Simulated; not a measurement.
# Cr2Sb4, a composed functional: a self-consistent calculation at fixed positions

Program: an electronic-structure code (development build), plane waves with its own PAW datasets. The cell is disordered. It was generated, and needn't be a real material.

## Input

Lengths are in Å, energies in eV and positions fractional. Keys for the starting density, mixing and convergence are left out.

```yaml
crystal:
  lattice:
    - [5.36635, 0.020212, 1.092738]
    - [-0.140777, 5.559514, 1.316241]
    - [-0.794646, 0.492977, 4.701978]
  atoms:
    - { symbol: Cr, position: [0.529451, 0.325054, 0.398017] }
    - { symbol: Cr, position: [0.814691, 0.661459, 0.918876] }
    - { symbol: Sb, position: [0.749197, 0.148081, 0.96202] }
    - { symbol: Sb, position: [0.235086, 0.978608, 0.890948] }
    - { symbol: Sb, position: [0.471433, 0.809756, 0.448682] }
    - { symbol: Sb, position: [0.041245, 0.480663, 0.481971] }
kpoints:
  mp_grid: { grid: [4, 4, 4], shift: [0.0, 0.0, 0.0] }
magnetization:
  spin_polarized: false
scf:
  occupations: { method: gaussian, width: 0.0403 }
  lower_state_search: "off"
hamiltonian:
  pseudopotentials: { kind: paw }
  xc: { exchange: { slater: 0.53, rpw86: 0.47 }, correlation: pbe }
basis:
  ecutwfc: 420
```

## Result

- Free energy: -32281.7350 eV per cell, -5380.2892 eV per atom (its zero depends on the PAW datasets)
- Energy extrapolated to zero smearing: -32281.7299 eV per cell
- Valence electrons: 88
- k-points at the start of the run: 36
- Spin: not polarised

Electrons near each atom are the smooth valence density's integral over a sphere (radii in Å: Cr 1.40, Sb 1.40). The spheres may overlap, only waves up to 11 Å⁻¹ are summed, and the values aren't ionic charges.

| Atom | Electrons |
|---|---|
| Cr 1 | 13.09 |
| Cr 2 | 13.05 |
| Sb 3 | 13.20 |
| Sb 4 | 13.14 |
| Sb 5 | 13.16 |
| Sb 6 | 13.12 |

Long-wave Fourier components of the smooth valence density, as the integral over the cell of the density times exp(-iG·r), in electrons:

| h k l | d, Å | Re | Im |
|---|---|---|---|
| 1 0 0 | 5.473 | -6.26 | 8.12 |
| 0 1 0 | 5.394 | -0.10 | 1.25 |
| 0 0 1 | 4.524 | -1.43 | 3.77 |
| 0 1 1 | 4.217 | 14.6 | 9.00 |
| 1 1 0 | 3.871 | -5.79 | -5.90 |
| 1 -1 0 | 3.813 | -15.0 | -10.5 |
| 1 0 1 | 3.534 | 11.7 | 23.6 |
| 1 0 -1 | 3.442 | 12.3 | 2.29 |
| 1 1 1 | 3.401 | 14.2 | -5.27 |
| 1 -1 -1 | 3.283 | 2.55 | -14.1 |
| 0 1 -1 | 3.012 | 22.1 | -6.02 |
| 0 2 1 | 2.749 | 12.9 | -19.1 |
| 2 0 0 | 2.736 | 0.69 | 0.38 |
| 0 2 0 | 2.697 | -1.47 | 1.07 |

This state isn't known to be the ground state. Spin polarisation was switched off, and a magnetic state may lie much lower.
